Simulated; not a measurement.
# Sb2Te2U2, PBE +U: a self-consistent calculation at fixed positions

Program: an electronic-structure code (development build), plane waves with its own PAW datasets. The cell matches entry 1537528 of the Crystallography Open Database, at 1.037 times its volume per atom.

## Input

Lengths are in Å, energies in eV and positions fractional. Keys for the starting density, mixing and convergence are left out.

```yaml
crystal:
  lattice:
    - [4.37171645, 0.0, 0.0]
    - [0.0, 4.37171645, 0.0]
    - [0.0, 0.0, 9.16860853]
  atoms:
    - { symbol: Sb, position: [0.0, 0.0, 0.0] }
    - { symbol: Sb, position: [0.5, 0.5, 0.0] }
    - { symbol: Te, position: [0.0, 0.5, 0.6289] }
    - { symbol: Te, position: [0.5, 0.0, 0.3711] }
    - { symbol: U, position: [0.0, 0.5, 0.2685], spin: 2.0 }
    - { symbol: U, position: [0.5, 0.0, 0.7315], spin: -2.0 }
kpoints:
  mp_grid: { grid: [4, 4, 2], shift: [0.5, 0.5, 0.0] }
magnetization:
  spin_polarized: true
scf:
  occupations: { method: fermi_dirac }
hamiltonian:
  pseudopotentials: { kind: paw }
  xc: pbe
  hubbard:
    projectors: all-electron-ortho-atomic
    sites: [{ species: U, l: f, u: 3.15, j: 0.51 }]
basis:
  ecutwfc: 420
```

## Result

- Free energy: -55112.8539 eV per cell, -9185.4756 eV per atom (its zero depends on the PAW datasets)
- Energy extrapolated to zero smearing: -55112.8235 eV per cell
- Valence electrons: 90
- k-points at the start of the run: 16 (the crystal's symmetry wasn't imposed)
- Spin: collinear
- Total spin moment of the cell: about 0.0 μB

Electrons near each atom are the smooth valence density's integral over a sphere (radii in Å: Sb 1.40, Te 1.40, U 1.40). The spheres may overlap, only waves up to 11 Å⁻¹ are summed, and the values aren't ionic charges. The spin moments are the program's own, from other spheres that don't overlap.

| Atom | Electrons | Spin moment, μB |
|---|---|---|
| Sb 1 | 13.15 | 0.00 |
| Sb 2 | 13.15 | 0.00 |
| Te 3 | 14.22 | 0.02 |
| Te 4 | 14.22 | -0.02 |
| U 5 | 10.90 | 2.78 |
| U 6 | 10.90 | -2.78 |

Long-wave Fourier components of the smooth valence density, as the integral over the cell of the density times exp(-iG·r), in electrons:

| h k l | d, Å | Re | Im |
|---|---|---|---|
| 0 0 1 | 9.169 | 4.47 | 0.00 |
| 0 0 2 | 4.584 | 4.32 | 0.00 |
| 0 1 1 | 3.946 | 0.01 | -1.00 |
| 0 1 -1 | 3.946 | -0.01 | 1.00 |
| 1 0 1 | 3.946 | -0.01 | 1.00 |
| 1 0 -1 | 3.946 | 0.01 | -1.00 |
| 0 1 2 | 3.164 | 0.01 | 17.0 |
| 0 1 -2 | 3.164 | -0.01 | -17.0 |
| 1 0 2 | 3.164 | -0.01 | -17.0 |
| 1 0 -2 | 3.164 | 0.01 | 17.0 |
| 1 1 0 | 3.091 | -12.7 | 0.02 |
| 1 -1 0 | 3.091 | -12.7 | 0.00 |
| 0 0 3 | 3.056 | 36.1 | 0.00 |
| 1 1 1 | 2.929 | 31.3 | 0.00 |

This state isn't known to be the ground state. An open f shell has many self-consistent states, and a run often ends in a higher one.
